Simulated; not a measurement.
# HgSnCu2S4, PBE: a self-consistent calculation at fixed positions

Program: an electronic-structure code (development build), plane waves with its own PAW datasets. The cell is strained, with displaced atoms. It was generated, and needn't be a real material.

## Input

Lengths are in Å, energies in eV and positions fractional. Keys for the starting density, mixing and convergence are left out.

```yaml
crystal:
  lattice:
    - [-0.008181, 5.458971, 0.038342]
    - [5.493268, -0.008181, 0.039008]
    - [2.704583, 2.688083, -5.283598]
  atoms:
    - { symbol: Hg, position: [0.998342, 0.001351, 0.02336] }
    - { symbol: Sn, position: [0.48207, 0.509368, 0.999837] }
    - { symbol: Cu, position: [0.23611, 0.740363, 0.523295] }
    - { symbol: Cu, position: [0.754412, 0.301255, 0.473397] }
    - { symbol: S, position: [0.572502, 0.562288, 0.269279] }
    - { symbol: S, position: [0.375542, 0.86997, 0.739528] }
    - { symbol: S, position: [0.146641, 0.155178, 0.289546] }
    - { symbol: S, position: [0.875003, 0.416617, 0.695529] }
kpoints:
  mp_grid: { grid: [4, 4, 4], shift: [0.5, 0.0, 0.5] }
magnetization:
  spin_polarized: false
scf:
  occupations: { method: fermi_dirac }
  lower_state_search: "off"
hamiltonian:
  pseudopotentials: { kind: paw }
  xc: pbe
basis:
  ecutwfc: 420
```

## Result

- Free energy: -36696.4415 eV per cell, -4587.0552 eV per atom (its zero depends on the PAW datasets)
- Energy extrapolated to zero smearing: -36696.4391 eV per cell
- Valence electrons: 96
- k-points at the start of the run: 32
- Spin: not polarised

Electrons near each atom are the smooth valence density's integral over a sphere (radii in Å: Hg 1.40, Sn 1.40, Cu 1.40, S 1.32). The spheres may overlap, only waves up to 11 Å⁻¹ are summed, and the values aren't ionic charges.

| Atom | Electrons |
|---|---|
| Hg 1 | 18.55 |
| Sn 2 | 12.89 |
| Cu 3 | 18.86 |
| Cu 4 | 19.06 |
| S 5 | 5.77 |
| S 6 | 5.56 |
| S 7 | 5.57 |
| S 8 | 5.54 |

Long-wave Fourier components of the smooth valence density, as its integral over the cell times exp(-iG·r), in electrons:

| h k l | d, Å | Re | Im |
|---|---|---|---|
| 0 0 1 | 5.322 | -9.59 | -2.91 |
| 0 1 0 | 4.910 | -3.33 | 0.39 |
| 1 0 0 | 4.885 | 6.22 | -2.54 |
| 0 1 1 | 4.853 | 4.46 | 0.22 |
| 1 0 1 | 4.830 | 6.45 | -2.35 |
| 1 -1 0 | 3.878 | -6.88 | -4.01 |
| 1 1 1 | 3.866 | -6.26 | 1.83 |
| 1 1 0 | 3.158 | 50.4 | -12.9 |
| 1 -1 1 | 3.134 | 49.7 | -6.12 |
| 1 -1 -1 | 3.134 | 49.9 | 19.2 |
| 1 1 2 | 3.098 | 49.1 | 4.04 |
| 0 1 -1 | 3.000 | 16.6 | 0.86 |
| 1 0 -1 | 2.994 | -1.69 | 0.08 |
| 0 1 2 | 2.961 | 8.58 | -2.22 |

This state isn't known to be the ground state.
